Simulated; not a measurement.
# Ag2Ga2Cl8Be, PBE: a self-consistent calculation at fixed positions

Program: an electronic-structure code (development build), plane waves with its own PAW datasets. The cell is a crystal's, with a point defect. It was generated, and needn't be a real material.

## Input

Lengths are in Å, energies in eV and positions fractional. Keys for the starting density, mixing and convergence are left out.

```yaml
crystal:
  lattice:
    - [5.521316, -0.065319, 0.038525]
    - [-0.065319, 5.55931, -0.050777]
    - [0.072614, -0.095707, 10.512089]
  atoms:
    - { symbol: Ag, position: [0.982718, 0.983159, 0.487037] }
    - { symbol: Ag, position: [0.032126, 0.055559, 0.002701] }
    - { symbol: Ga, position: [0.019821, 0.515582, 0.246506] }
    - { symbol: Ga, position: [0.480901, 0.984179, 0.754934] }
    - { symbol: Cl, position: [0.24359, 0.214831, 0.384441] }
    - { symbol: Cl, position: [0.285275, 0.787858, 0.636884] }
    - { symbol: Cl, position: [0.748956, 0.758732, 0.364004] }
    - { symbol: Cl, position: [0.731472, 0.208019, 0.615421] }
    - { symbol: Cl, position: [0.242932, 0.711098, 0.147952] }
    - { symbol: Cl, position: [0.291477, 0.245905, 0.880118] }
    - { symbol: Cl, position: [0.773129, 0.297552, 0.123939] }
    - { symbol: Cl, position: [0.757952, 0.765646, 0.866918] }
    - { symbol: Be, position: [0.924696, 0.481389, 0.765807] }
kpoints:
  mp_grid: { grid: [3, 3, 2], shift: [0.5, 0.0, 0.5] }
magnetization:
  spin_polarized: false
scf:
  occupations: { method: fermi_dirac }
  lower_state_search: "off"
hamiltonian:
  pseudopotentials: { kind: paw }
  xc: pbe
basis:
  ecutwfc: 420
```

## Result

- Free energy: -31479.2068 eV per cell, -2421.4774 eV per atom (its zero depends on the PAW datasets)
- Energy extrapolated to zero smearing: -31479.1412 eV per cell
- Valence electrons: 122
- k-points at the start of the run: 9
- Spin: not polarised

Electrons near each atom are the smooth valence density's integral over a sphere (radii in Å: Ag 1.40, Ga 1.40, Cl 1.28, Be 1.31). The spheres may overlap, only waves up to 11 Å⁻¹ are summed, and the values aren't ionic charges.

| Atom | Electrons |
|---|---|
| Ag 1 | 18.51 |
| Ag 2 | 18.24 |
| Ga 3 | 12.53 |
| Ga 4 | 12.67 |
| Cl 5 | 6.31 |
| Cl 6 | 6.43 |
| Cl 7 | 6.34 |
| Cl 8 | 6.31 |
| Cl 9 | 6.43 |
| Cl 10 | 6.39 |
| Cl 11 | 6.30 |
| Cl 12 | 6.27 |
| Be 13 | 1.40 |

Long-wave Fourier components of the smooth valence density, as its integral over the cell times exp(-iG·r), in electrons:

| h k l | d, Å | Re | Im |
|---|---|---|---|
| 0 0 1 | 10.510 | 0.20 | -0.67 |
| 0 1 0 | 5.558 | 32.9 | -1.76 |
| 1 0 0 | 5.520 | 31.9 | -3.52 |
| 0 0 2 | 5.255 | 7.09 | 2.92 |
| 0 1 -1 | 4.950 | -5.82 | -29.8 |
| 1 0 1 | 4.914 | 0.35 | -29.8 |
| 0 1 1 | 4.877 | -4.80 | 15.5 |
| 1 0 -1 | 4.860 | 1.30 | 20.5 |
| 1 -1 0 | 3.963 | 8.33 | 1.19 |
| 1 1 0 | 3.871 | 5.36 | -5.17 |
| 0 1 -2 | 3.853 | 29.4 | -14.6 |
| 1 0 2 | 3.832 | 27.6 | 2.25 |
| 0 1 2 | 3.784 | 28.0 | -5.00 |
| 1 0 -2 | 3.780 | 28.0 | 0.60 |

This state isn't known to be the ground state.
